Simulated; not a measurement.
# Au2Br6Cs2, a composed functional: a self-consistent calculation at fixed positions

Program: an electronic-structure code (development build), plane waves with its own PAW datasets. The cell is a known structure type with other elements put in, at an estimated volume. It was generated, and needn't be a real material.

## Input

Lengths are in Å, energies in eV and positions fractional. Keys for the starting density, mixing and convergence are left out.

```yaml
crystal:
  lattice:
    - [0.0, 7.497974, 0.0]
    - [7.497974, 0.0, 0.0]
    - [3.748987, 3.748987, -5.452142]
  atoms:
    - { symbol: Au, position: [0.5, 0.5, 0.0] }
    - { symbol: Br, position: [0.225, 0.225, 0.55] }
    - { symbol: Br, position: [0.775, 0.775, 0.45] }
    - { symbol: Cs, position: [0.75, 0.25, 0.5] }
    - { symbol: Cs, position: [0.25, 0.75, 0.5] }
    - { symbol: Br, position: [0.273, 0.273, 0.0] }
    - { symbol: Br, position: [0.273, 0.727, 0.0] }
    - { symbol: Br, position: [0.727, 0.727, 0.0] }
    - { symbol: Br, position: [0.727, 0.273, 0.0] }
    - { symbol: Au, position: [0.0, 0.0, 0.0] }
kpoints:
  mp_grid: { grid: [2, 2, 2], shift: [0, 0, 0] }
magnetization:
  spin_polarized: false
scf:
  occupations: { method: fermi_dirac }
hamiltonian:
  pseudopotentials: { kind: paw }
  xc:
    exchange: pbe
    correlation: pbe
    exx: { coeff: 0.143, omega: 0.168 }
basis:
  ecutwfc: 420
```

## Result

The hybrid ran on the mesh above. Its free energy and density were then corrected to a 3×3×4 mesh, by adding the change that a PBE run showed between the two meshes.

- Free energy: -54363.2135 eV per cell, -5436.3213 eV per atom (its zero depends on the PAW datasets)
- Valence electrons: 98
- k-points at the start of the run: 4
- Spin: not polarised

Electrons near each atom are the smooth valence density's integral over a sphere (radii in Å: Au 1.40, Br 1.40, Cs 1.40). The spheres may overlap, only waves up to 11 Å⁻¹ are summed, and the values aren't ionic charges.

| Atom | Electrons |
|---|---|
| Au 1 | 18.08 |
| Br 2 | 6.16 |
| Br 3 | 6.16 |
| Cs 4 | 6.69 |
| Cs 5 | 6.69 |
| Br 6 | 6.17 |
| Br 7 | 6.17 |
| Br 8 | 6.17 |
| Br 9 | 6.17 |
| Au 10 | 17.85 |

Long-wave Fourier components of the smooth valence density, as its integral over the cell times exp(-iG·r), in electrons:

| h k l | d, Å | Re | Im |
|---|---|---|---|
| 0 1 0 | 6.178 | -1.42 | 0.00 |
| 1 0 0 | 6.178 | -1.42 | 0.00 |
| 0 1 1 | 6.178 | -1.42 | 0.00 |
| 1 0 1 | 6.178 | -1.42 | 0.00 |
| 0 0 1 | 5.452 | 31.1 | 0.00 |
| 1 1 1 | 5.302 | 30.9 | 0.00 |
| 1 -1 0 | 5.302 | 30.9 | 0.00 |
| 1 1 0 | 3.801 | 28.9 | 0.00 |
| 1 -1 1 | 3.801 | 28.9 | 0.00 |
| 1 -1 -1 | 3.801 | 28.9 | 0.00 |
| 1 1 2 | 3.801 | 28.9 | 0.00 |
| 0 2 1 | 3.749 | 28.7 | 0.00 |
| 2 0 1 | 3.749 | 28.7 | 0.00 |
| 0 1 2 | 3.271 | -4.85 | 0.00 |

This state isn't known to be the ground state.
